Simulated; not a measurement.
# Ba2CaOsO6, r2SCAN: a self-consistent calculation at fixed positions

Program: an electronic-structure code (development build), plane waves with its own PAW datasets. The cell is strained, with displaced atoms. It was generated, and needn't be a real material.

## Input

Lengths are in Å, energies in eV and positions fractional. Keys for the starting density, mixing and convergence are left out.

```yaml
crystal:
  lattice:
    - [-0.117751, 4.303195, 4.463162]
    - [4.138776, 0.024935, 4.320476]
    - [4.193103, 4.214836, -0.029392]
  atoms:
    - { symbol: Ba, position: [0.250084, 0.272541, 0.227267] }
    - { symbol: Ba, position: [0.755224, 0.758866, 0.751717] }
    - { symbol: Ca, position: [0.495246, 0.503731, 0.4959] }
    - { symbol: Os, position: [0.005156, 0.990796, 0.018497] }
    - { symbol: O, position: [0.787319, 0.244794, 0.204254] }
    - { symbol: O, position: [0.249696, 0.766656, 0.201715] }
    - { symbol: O, position: [0.224233, 0.772785, 0.773726] }
    - { symbol: O, position: [0.761218, 0.210947, 0.772506] }
    - { symbol: O, position: [0.227372, 0.264945, 0.754514] }
    - { symbol: O, position: [0.757918, 0.756, 0.240961] }
kpoints:
  mp_grid: { grid: [4, 4, 4], shift: [0.0, 0.5, 0.0] }
magnetization:
  spin_polarized: false
scf:
  occupations: { method: fermi_dirac }
  lower_state_search: "off"
hamiltonian:
  pseudopotentials: { kind: paw }
  xc: r2scan
basis:
  ecutwfc: 500
```

## Result

- Free energy: -28567.8302 eV per cell, -2856.7830 eV per atom (its zero depends on the PAW datasets)
- Energy extrapolated to zero smearing: -28567.7162 eV per cell
- Valence electrons: 82
- k-points at the start of the run: 32
- Spin: not polarised

Electrons near each atom are the smooth valence density's integral over a sphere (radii in Å: Ba 1.40, Ca 1.40, Os 1.40, O 0.95). The spheres may overlap, only waves up to 11 Å⁻¹ are summed, and the values aren't ionic charges.

| Atom | Electrons |
|---|---|
| Ba 1 | 7.32 |
| Ba 2 | 7.32 |
| Ca 3 | 8.72 |
| Os 4 | 15.35 |
| O 5 | 5.72 |
| O 6 | 5.76 |
| O 7 | 5.68 |
| O 8 | 5.63 |
| O 9 | 5.61 |
| O 10 | 5.61 |

Long-wave Fourier components of the smooth valence density, as the integral over the cell of the density times exp(-iG·r), in electrons:

| h k l | d, Å | Re | Im |
|---|---|---|---|
| 1 0 0 | 5.087 | 8.64 | -0.64 |
| 0 0 1 | 4.950 | 10.9 | -1.02 |
| 1 1 1 | 4.905 | 6.36 | -1.12 |
| 0 1 0 | 4.871 | 6.66 | 0.98 |
| 1 1 0 | 4.403 | 17.9 | 1.31 |
| 1 0 1 | 4.245 | 18.5 | -1.33 |
| 0 1 1 | 4.222 | 18.6 | 0.62 |
| 1 0 -1 | 3.109 | 13.5 | -0.27 |
| 2 1 1 | 3.096 | 12.8 | -2.91 |
| 0 1 -1 | 3.017 | 12.5 | -0.17 |
| 1 -1 0 | 3.015 | 12.8 | 1.85 |
| 1 2 1 | 2.989 | 12.1 | 1.79 |
| 1 1 2 | 2.973 | 12.8 | -3.39 |
| 2 1 0 | 2.689 | 3.05 | -0.60 |

This state isn't known to be the ground state.
